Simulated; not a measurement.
# P6Ti8, a composed functional: a self-consistent calculation at fixed positions

Program: an electronic-structure code (development build), plane waves with its own PAW datasets. The cell is a slab in vacuum. It was generated, and needn't be a real material.

## Input

Lengths are in Å, energies in eV and positions fractional. Keys for the starting density, mixing and convergence are left out.

```yaml
crystal:
  lattice:
    - [6.464494, 0.0, 0.0]
    - [-2.10764, -6.26987, 0.0]
    - [0.0, 0.0, 15.39224]
  atoms:
    - { symbol: P, position: [0.318816, 0.577505, 0.156147] }
    - { symbol: P, position: [0.516658, 0.135699, 0.200802] }
    - { symbol: P, position: [0.819012, 0.57025, 0.328213] }
    - { symbol: P, position: [0.885665, 0.778697, 0.123223] }
    - { symbol: P, position: [0.987701, 0.133141, 0.280491] }
    - { symbol: P, position: [0.891949, 0.294494, 0.027603] }
    - { symbol: Ti, position: [0.166569, 0.171257, 0.123615] }
    - { symbol: Ti, position: [0.158059, 0.675402, 0.013616] }
    - { symbol: Ti, position: [0.196421, 0.836746, 0.251394] }
    - { symbol: Ti, position: [0.589824, 0.949541, 0.065078] }
    - { symbol: Ti, position: [0.888682, 0.392007, 0.194309] }
    - { symbol: Ti, position: [0.386121, 0.390478, 0.29509] }
    - { symbol: Ti, position: [0.56975, 0.447194, 0.068312] }
    - { symbol: Ti, position: [0.675555, 0.831798, 0.243153] }
kpoints:
  mp_grid: { grid: [3, 3, 1], shift: [0.5, 0.0, 0.0] }
magnetization:
  spin_polarized: false
scf:
  occupations: { method: cold, width: 0.2361 }
  lower_state_search: "off"
hamiltonian:
  pseudopotentials: { kind: paw }
  xc: { exchange: { b88: 0.69, pbe: 0.31 }, correlation: lyp }
basis:
  ecutwfc: 420
```

## Result

- Free energy: -24592.0649 eV per cell, -1756.5761 eV per atom (its zero depends on the PAW datasets)
- Energy extrapolated to zero smearing: -24592.0763 eV per cell
- Valence electrons: 126
- k-points at the start of the run: 5
- Spin: not polarised

Electrons near each atom are the smooth valence density's integral over a sphere (radii in Å: P 1.39, Ti 1.40). The spheres may overlap, only waves up to 11 Å⁻¹ are summed, and the values aren't ionic charges.

| Atom | Electrons |
|---|---|
| P 1 | 4.80 |
| P 2 | 4.81 |
| P 3 | 4.42 |
| P 4 | 4.72 |
| P 5 | 4.67 |
| P 6 | 4.56 |
| Ti 7 | 10.90 |
| Ti 8 | 10.63 |
| Ti 9 | 10.77 |
| Ti 10 | 10.74 |
| Ti 11 | 11.07 |
| Ti 12 | 10.69 |
| Ti 13 | 10.79 |
| Ti 14 | 11.01 |

Long-wave Fourier components of the smooth valence density, as its integral over the cell times exp(-iG·r), in electrons:

| h k l | d, Å | Re | Im |
|---|---|---|---|
| 0 0 1 | 15.392 | 51.7 | -86.2 |
| 0 0 2 | 7.696 | -21.3 | -38.2 |
| 0 1 0 | 6.270 | -7.51 | 2.33 |
| 1 0 0 | 6.128 | -2.29 | -2.25 |
| 0 1 1 | 5.807 | -2.64 | 3.77 |
| 0 1 -1 | 5.807 | -1.04 | -1.38 |
| 1 0 1 | 5.693 | -1.87 | 0.88 |
| 1 0 -1 | 5.693 | -0.63 | -2.35 |
| 1 -1 0 | 5.309 | -0.67 | 0.95 |
| 0 0 3 | 5.131 | 6.15 | 2.94 |
| 1 -1 1 | 5.019 | -9.94 | -3.69 |
| 1 -1 -1 | 5.019 | -9.85 | 9.83 |
| 0 1 2 | 4.861 | -8.69 | -2.05 |
| 0 1 -2 | 4.861 | 1.63 | 5.06 |

This state isn't known to be the ground state.
